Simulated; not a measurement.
# Ga5Ti2Si5H5Sr3, PBE: a self-consistent calculation at fixed positions

Program: an electronic-structure code (development build), plane waves with its own PAW datasets. The cell is a stack of two films. It was generated, and needn't be a real material.

## Input

Lengths are in Å, energies in eV and positions fractional. Keys for the starting density, mixing and convergence are left out.

```yaml
crystal:
  lattice:
    - [4.171236, -0.008012, 0.009667]
    - [2.092554, -3.528493, -0.048664]
    - [0.062106, 0.396868, 26.233042]
  atoms:
    - { symbol: Ga, position: [0.578021, 0.977669, 0.056113] }
    - { symbol: Ga, position: [0.577742, 0.975989, 0.217147] }
    - { symbol: Ti, position: [0.908925, 0.309247, 0.126183] }
    - { symbol: Ti, position: [0.888545, 0.317185, 0.293762] }
    - { symbol: Si, position: [0.245261, 0.645461, 0.033628] }
    - { symbol: Si, position: [0.239872, 0.66311, 0.202408] }
    - { symbol: H, position: [0.57276, 0.983192, 0.108055] }
    - { symbol: H, position: [0.583179, 0.00294, 0.272481] }
    - { symbol: Sr, position: [0.509425, 0.820187, 0.5086] }
    - { symbol: Sr, position: [0.506684, 0.790736, 0.722359] }
    - { symbol: Sr, position: [0.535129, 0.786451, 0.930667] }
    - { symbol: Ga, position: [0.214642, 0.441543, 0.413496] }
    - { symbol: Ga, position: [0.203843, 0.454628, 0.625529] }
    - { symbol: Ga, position: [0.195298, 0.459137, 0.837054] }
    - { symbol: H, position: [0.175965, 0.46826, 0.489396] }
    - { symbol: H, position: [0.207865, 0.43993, 0.696889] }
    - { symbol: H, position: [0.197935, 0.437185, 0.911933] }
    - { symbol: Si, position: [0.857481, 0.140989, 0.392751] }
    - { symbol: Si, position: [0.84226, 0.142001, 0.606896] }
    - { symbol: Si, position: [0.862687, 0.090175, 0.813225] }
kpoints:
  mp_grid: { grid: [5, 5, 1], shift: [0.0, 0.5, 0.5] }
magnetization:
  spin_polarized: false
scf:
  occupations: { method: fermi_dirac, width: 0.0174 }
  lower_state_search: "off"
hamiltonian:
  pseudopotentials: { kind: paw }
  xc: pbe
basis:
  ecutwfc: 420
```

## Result

- Free energy: -37804.5142 eV per cell, -1890.2257 eV per atom (its zero depends on the PAW datasets)
- Energy extrapolated to zero smearing: -37804.5078 eV per cell
- Valence electrons: 144
- k-points at the start of the run: 13
- Spin: not polarised

Electrons near each atom are the smooth valence density's integral over a sphere (radii in Å: Ga 1.40, Ti 1.40, Si 1.40, H 0.66, Sr 1.40). The spheres may overlap, only waves up to 11 Å⁻¹ are summed, and the values aren't ionic charges.

| Atom | Electrons |
|---|---|
| Ga 1 | 12.65 |
| Ga 2 | 12.56 |
| Ti 3 | 10.44 |
| Ti 4 | 10.43 |
| Si 5 | 3.25 |
| Si 6 | 3.31 |
| H 7 | 0.79 |
| H 8 | 0.73 |
| Sr 9 | 8.00 |
| Sr 10 | 8.02 |
| Sr 11 | 8.02 |
| Ga 12 | 12.16 |
| Ga 13 | 12.22 |
| Ga 14 | 12.18 |
| H 15 | 0.66 |
| H 16 | 0.67 |
| H 17 | 0.65 |
| Si 18 | 3.31 |
| Si 19 | 3.33 |
| Si 20 | 3.32 |

Long-wave Fourier components of the smooth valence density, as its integral over the cell times exp(-iG·r), in electrons:

| h k l | d, Å | Re | Im |
|---|---|---|---|
| 0 0 1 | 26.224 | 4.35 | -10.3 |
| 0 0 2 | 13.112 | -6.14 | -7.29 |
| 0 0 3 | 8.741 | -6.09 | -2.32 |
| 0 0 4 | 6.556 | -10.5 | -2.01 |
| 0 0 5 | 5.245 | 4.89 | -26.2 |
| 0 0 6 | 4.371 | -11.1 | 0.22 |
| 0 0 7 | 3.746 | -4.44 | 5.20 |
| 1 1 0 | 3.596 | -33.2 | 5.73 |
| 1 0 0 | 3.583 | -9.74 | -8.69 |
| 1 1 -1 | 3.568 | 5.29 | -6.63 |
| 1 0 1 | 3.559 | 12.7 | 13.3 |
| 1 1 1 | 3.557 | -14.2 | -5.14 |
| 1 0 -1 | 3.541 | -31.0 | 15.9 |
| 0 1 0 | 3.523 | -9.14 | -6.76 |

This state isn't known to be the ground state.
